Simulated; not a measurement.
# KO8AuSe2, PBEsol: a self-consistent calculation at fixed positions

Program: an electronic-structure code (development build), plane waves with its own PAW datasets. The cell is a known structure type with other elements put in, at an estimated volume. It was generated, and needn't be a real material.

## Input

Lengths are in Å, energies in eV and positions fractional. Keys for the starting density, mixing and convergence are left out.

```yaml
crystal:
  lattice:
    - [0.0, 5.120353, 0.0]
    - [5.283759, -2.560176, 0.0]
    - [3.225968, 0.0, -6.484451]
  atoms:
    - { symbol: K, position: [0.5, 0.0, 0.5] }
    - { symbol: O, position: [0.6757, 0.3514, 0.074] }
    - { symbol: O, position: [0.3243, 0.6486, 0.926] }
    - { symbol: Au, position: [0.0, 0.0, 0.0] }
    - { symbol: O, position: [0.3695, 0.2332, 0.7903] }
    - { symbol: O, position: [0.1363, 0.7668, 0.2097] }
    - { symbol: O, position: [0.6305, 0.7668, 0.2097] }
    - { symbol: O, position: [0.8637, 0.2332, 0.7903] }
    - { symbol: Se, position: [0.6995, 0.399, 0.8421] }
    - { symbol: Se, position: [0.3005, 0.601, 0.1579] }
    - { symbol: O, position: [0.8538, 0.7076, 0.67] }
    - { symbol: O, position: [0.1462, 0.2924, 0.33] }
kpoints:
  mp_grid: { grid: [4, 4, 3], shift: [0.0, 0.0, 0.5] }
magnetization:
  spin_polarized: false
scf:
  occupations: { method: fermi_dirac, width: 0.1092 }
  lower_state_search: "off"
hamiltonian:
  pseudopotentials: { kind: paw }
  xc: pbesol
basis:
  ecutwfc: 420
```

## Result

- Free energy: -29846.4185 eV per cell, -2487.2015 eV per atom (its zero depends on the PAW datasets)
- Energy extrapolated to zero smearing: -29846.4184 eV per cell
- Valence electrons: 108
- k-points at the start of the run: 17
- Spin: not polarised

Electrons near each atom are the smooth valence density's integral over a sphere (radii in Å: K 1.40, O 0.95, Au 1.40, Se 1.40). The spheres may overlap, only waves up to 11 Å⁻¹ are summed, and the values aren't ionic charges.

| Atom | Electrons |
|---|---|
| K 1 | 7.79 |
| O 2 | 5.82 |
| O 3 | 5.82 |
| Au 4 | 18.35 |
| O 5 | 5.81 |
| O 6 | 5.81 |
| O 7 | 5.81 |
| O 8 | 5.81 |
| Se 9 | 18.79 |
| Se 10 | 18.79 |
| O 11 | 5.86 |
| O 12 | 5.86 |

Long-wave Fourier components of the smooth valence density, as the integral over the cell of the density times exp(-iG·r), in electrons:

| h k l | d, Å | Re | Im |
|---|---|---|---|
| 0 0 1 | 6.484 | 34.9 | 0.00 |
| 0 1 1 | 5.036 | 13.8 | 0.00 |
| 0 1 0 | 4.731 | -5.98 | 0.00 |
| 1 0 0 | 4.503 | 1.66 | 0.00 |
| 1 -1 0 | 4.503 | 1.66 | 0.00 |
| 1 0 1 | 4.132 | -13.9 | 0.00 |
| 1 -1 -1 | 4.132 | -13.9 | 0.00 |
| 0 1 2 | 3.498 | 45.3 | 0.00 |
| 1 -1 1 | 3.378 | 28.6 | 0.00 |
| 1 0 -1 | 3.378 | 28.6 | 0.00 |
| 0 0 2 | 3.242 | -6.79 | 0.00 |
| 0 1 -1 | 3.203 | -23.3 | 0.00 |
| 1 -1 -2 | 2.944 | -2.00 | 0.00 |
| 1 0 2 | 2.944 | -2.00 | 0.00 |

This state isn't known to be the ground state.
